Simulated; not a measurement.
# W3Ta6, PBE: a self-consistent calculation at fixed positions

Program: an electronic-structure code (development build), plane waves with its own PAW datasets. The cell is a known structure type with other elements put in, at an estimated volume. It was generated, and needn't be a real material.

## Input

Lengths are in Å, energies in eV and positions fractional. Keys for the starting density, mixing and convergence are left out.

```yaml
crystal:
  lattice:
    - [4.912704, 0.0, 0.0]
    - [-2.456352, 4.254531, 0.0]
    - [0.0, 0.0, 6.843206]
  atoms:
    - { symbol: W, position: [0.5, 0.5, 0.1667] }
    - { symbol: W, position: [0.0, 0.5, 0.83337] }
    - { symbol: W, position: [0.5, 0.0, 0.50003] }
    - { symbol: Ta, position: [0.8382, 0.1618, 0.1667] }
    - { symbol: Ta, position: [0.6764, 0.8382, 0.83337] }
    - { symbol: Ta, position: [0.8382, 0.6764, 0.50003] }
    - { symbol: Ta, position: [0.1618, 0.8382, 0.1667] }
    - { symbol: Ta, position: [0.3236, 0.1618, 0.83337] }
    - { symbol: Ta, position: [0.1618, 0.3236, 0.50003] }
kpoints:
  mp_grid: { grid: [4, 4, 3], shift: [0.0, 0.0, 0.5] }
magnetization:
  spin_polarized: false
scf:
  occupations: { method: fermi_dirac }
  lower_state_search: "off"
hamiltonian:
  pseudopotentials: { kind: paw }
  xc: pbe
basis:
  ecutwfc: 420
```

## Result

- Free energy: -90744.1538 eV per cell, -10082.6838 eV per atom (its zero depends on the PAW datasets)
- Energy extrapolated to zero smearing: -90744.0469 eV per cell
- Valence electrons: 120
- k-points at the start of the run: 8
- Spin: not polarised

Electrons near each atom are the smooth valence density's integral over a sphere (radii in Å: W 1.40, Ta 1.40). The spheres may overlap, only waves up to 11 Å⁻¹ are summed, and the values aren't ionic charges.

| Atom | Electrons |
|---|---|
| W 1 | 12.80 |
| W 2 | 12.80 |
| W 3 | 12.80 |
| Ta 4 | 11.71 |
| Ta 5 | 11.71 |
| Ta 6 | 11.71 |
| Ta 7 | 11.71 |
| Ta 8 | 11.71 |
| Ta 9 | 11.71 |

Long-wave Fourier components of the smooth valence density, as its integral over the cell times exp(-iG·r), in electrons:

| h k l | d, Å | Re | Im |
|---|---|---|---|
| 0 1 0 | 4.255 | 1.06 | 0.00 |
| 1 0 0 | 4.255 | 1.06 | 0.00 |
| 1 -1 0 | 4.255 | 1.06 | 0.00 |
| 0 1 1 | 3.613 | -2.16 | 0.00 |
| 0 1 -1 | 3.613 | -2.16 | 0.00 |
| 1 0 1 | 3.613 | 1.08 | 1.87 |
| 1 0 -1 | 3.613 | 1.08 | -1.87 |
| 1 -1 1 | 3.613 | 1.08 | -1.87 |
| 1 -1 -1 | 3.613 | 1.08 | 1.87 |
| 0 1 2 | 2.666 | 1.69 | 0.00 |
| 0 1 -2 | 2.666 | 1.69 | 0.00 |
| 1 0 2 | 2.666 | -0.84 | 1.46 |
| 1 0 -2 | 2.666 | -0.84 | -1.46 |
| 1 -1 2 | 2.666 | -0.85 | -1.46 |

This state isn't known to be the ground state.
